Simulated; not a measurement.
# Rb2BiCl6, r2SCAN0: a self-consistent calculation at fixed positions

Program: an electronic-structure code (development build), plane waves with its own PAW datasets. The cell is a known structure type with other elements put in, then strained and with its atoms displaced. It was generated, and needn't be a real material.

## Input

Lengths are in Å, energies in eV and positions fractional. Keys for the starting density, mixing and convergence are left out.

```yaml
crystal:
  lattice:
    - [-0.00735, 5.046193, 5.014431]
    - [5.029745, -0.022805, 5.029886]
    - [5.006503, 5.038406, 0.000437]
  atoms:
    - { symbol: Rb, position: [0.261075, 0.236407, 0.264552] }
    - { symbol: Rb, position: [0.744261, 0.713071, 0.781352] }
    - { symbol: Bi, position: [0.044871, 0.974346, 0.990922] }
    - { symbol: Cl, position: [0.734497, 0.226849, 0.27189] }
    - { symbol: Cl, position: [0.227586, 0.795132, 0.237763] }
    - { symbol: Cl, position: [0.256705, 0.782815, 0.758865] }
    - { symbol: Cl, position: [0.771656, 0.199059, 0.763715] }
    - { symbol: Cl, position: [0.229403, 0.243902, 0.761334] }
    - { symbol: Cl, position: [0.763209, 0.75597, 0.211393] }
kpoints:
  mp_grid: { grid: [2, 2, 2], shift: [0, 0, 0] }
magnetization:
  spin_polarized: false
scf:
  occupations: { method: fermi_dirac, width: 0.0181 }
hamiltonian:
  pseudopotentials: { kind: paw }
  xc: r2scan0
basis:
  ecutwfc: 500
```

## Result

The hybrid ran on the mesh above. Its free energy and density were then corrected to a 3×3×3 mesh, by adding the change that an r2SCAN run showed between the two meshes.

- Free energy: -25474.3187 eV per cell, -2830.4799 eV per atom (its zero depends on the PAW datasets)
- Valence electrons: 75
- k-points at the start of the run: 8
- Spin: not polarised

Electrons near each atom are the smooth valence density's integral over a sphere (radii in Å: Rb 1.40, Bi 1.40, Cl 1.28). The spheres may overlap, only waves up to 11 Å⁻¹ are summed, and the values aren't ionic charges.

| Atom | Electrons |
|---|---|
| Rb 1 | 7.44 |
| Rb 2 | 7.44 |
| Bi 3 | 13.35 |
| Cl 4 | 6.22 |
| Cl 5 | 6.42 |
| Cl 6 | 6.49 |
| Cl 7 | 6.26 |
| Cl 8 | 6.35 |
| Cl 9 | 6.26 |

Long-wave Fourier components of the smooth valence density, as its integral over the cell times exp(-iG·r), in electrons:

| h k l | d, Å | Re | Im |
|---|---|---|---|
| 0 1 0 | 5.835 | 17.0 | 1.54 |
| 1 0 0 | 5.811 | 12.9 | -2.91 |
| 1 1 1 | 5.800 | 14.3 | -1.00 |
| 0 0 1 | 5.799 | 15.1 | 0.66 |
| 1 0 1 | 5.054 | 9.60 | 0.04 |
| 1 1 0 | 5.022 | 9.25 | -3.22 |
| 0 1 1 | 5.022 | 9.03 | 4.79 |
| 1 -1 0 | 3.573 | 10.4 | -5.86 |
| 0 1 -1 | 3.567 | 10.6 | 5.05 |
| 2 1 1 | 3.557 | 9.59 | -5.16 |
| 1 2 1 | 3.557 | 10.3 | 2.79 |
| 1 1 2 | 3.551 | 10.3 | 1.67 |
| 1 0 -1 | 3.545 | 10.2 | -2.27 |
| 1 -1 1 | 3.052 | 5.98 | -3.10 |

This state isn't known to be the ground state.
